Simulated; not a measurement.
# Pb8Na2Ga2, PBE: a self-consistent calculation at fixed positions

Program: an electronic-structure code (development build), plane waves with its own PAW datasets. The cell is a known structure type with other elements put in, at an estimated volume. It was generated, and needn't be a real material.

## Input

Lengths are in Å, energies in eV and positions fractional. Keys for the starting density, mixing and convergence are left out.

```yaml
crystal:
  lattice:
    - [4.811471, 4.423433, 0.0]
    - [4.811471, -4.423433, 0.0]
    - [0.0, 0.0, -9.65267]
  atoms:
    - { symbol: Pb, position: [0.1744, 0.1998, 0.75] }
    - { symbol: Pb, position: [0.8256, 0.8002, 0.25] }
    - { symbol: Pb, position: [0.1998, 0.1744, 0.25] }
    - { symbol: Pb, position: [0.8002, 0.8256, 0.75] }
    - { symbol: Pb, position: [0.6911, 0.3089, 0.572] }
    - { symbol: Pb, position: [0.3089, 0.6911, 0.072] }
    - { symbol: Pb, position: [0.3089, 0.6911, 0.428] }
    - { symbol: Pb, position: [0.6911, 0.3089, 0.928] }
    - { symbol: Na, position: [0.3534, 0.6466, 0.75] }
    - { symbol: Na, position: [0.6466, 0.3534, 0.25] }
    - { symbol: Ga, position: [0.839, 0.161, 0.75] }
    - { symbol: Ga, position: [0.161, 0.839, 0.25] }
kpoints:
  mp_grid: { grid: [3, 3, 2], shift: [0.0, 0.0, 0.5] }
magnetization:
  spin_polarized: false
scf:
  occupations: { method: fermi_dirac }
  lower_state_search: "off"
hamiltonian:
  pseudopotentials: { kind: paw }
  xc: pbe
basis:
  ecutwfc: 420
```

## Result

- Free energy: -105774.2386 eV per cell, -8814.5199 eV per atom (its zero depends on the PAW datasets)
- Energy extrapolated to zero smearing: -105774.1480 eV per cell
- Valence electrons: 156
- k-points at the start of the run: 4
- Spin: not polarised

Electrons near each atom are the smooth valence density's integral over a sphere (radii in Å: Pb 1.40, Na 1.40, Ga 1.40). The spheres may overlap, only waves up to 11 Å⁻¹ are summed, and the values aren't ionic charges.

| Atom | Electrons |
|---|---|
| Pb 1 | 12.15 |
| Pb 2 | 12.15 |
| Pb 3 | 12.15 |
| Pb 4 | 12.15 |
| Pb 5 | 12.22 |
| Pb 6 | 12.22 |
| Pb 7 | 12.22 |
| Pb 8 | 12.22 |
| Na 9 | 8.28 |
| Na 10 | 8.28 |
| Ga 11 | 13.73 |
| Ga 12 | 13.73 |

Long-wave Fourier components of the smooth valence density, as its integral over the cell times exp(-iG·r), in electrons:

| h k l | d, Å | Re | Im |
|---|---|---|---|
| 0 1 0 | 6.513 | 3.71 | 0.00 |
| 1 0 0 | 6.513 | 3.71 | 0.00 |
| 0 1 1 | 5.399 | 26.4 | 0.00 |
| 0 1 -1 | 5.399 | -26.4 | 0.00 |
| 1 0 1 | 5.399 | -26.4 | 0.00 |
| 1 0 -1 | 5.399 | 26.4 | 0.00 |
| 0 0 2 | 4.826 | -53.8 | 0.00 |
| 1 1 0 | 4.811 | 50.0 | 0.00 |
| 1 -1 0 | 4.423 | -3.34 | 0.00 |
| 1 -1 1 | 4.021 | -27.7 | 0.00 |
| 1 -1 -1 | 4.021 | 27.7 | 0.00 |
| 0 1 2 | 3.878 | -24.8 | 0.00 |
| 0 1 -2 | 3.878 | -24.8 | 0.00 |
| 1 0 2 | 3.878 | -24.8 | 0.00 |

This state isn't known to be the ground state.
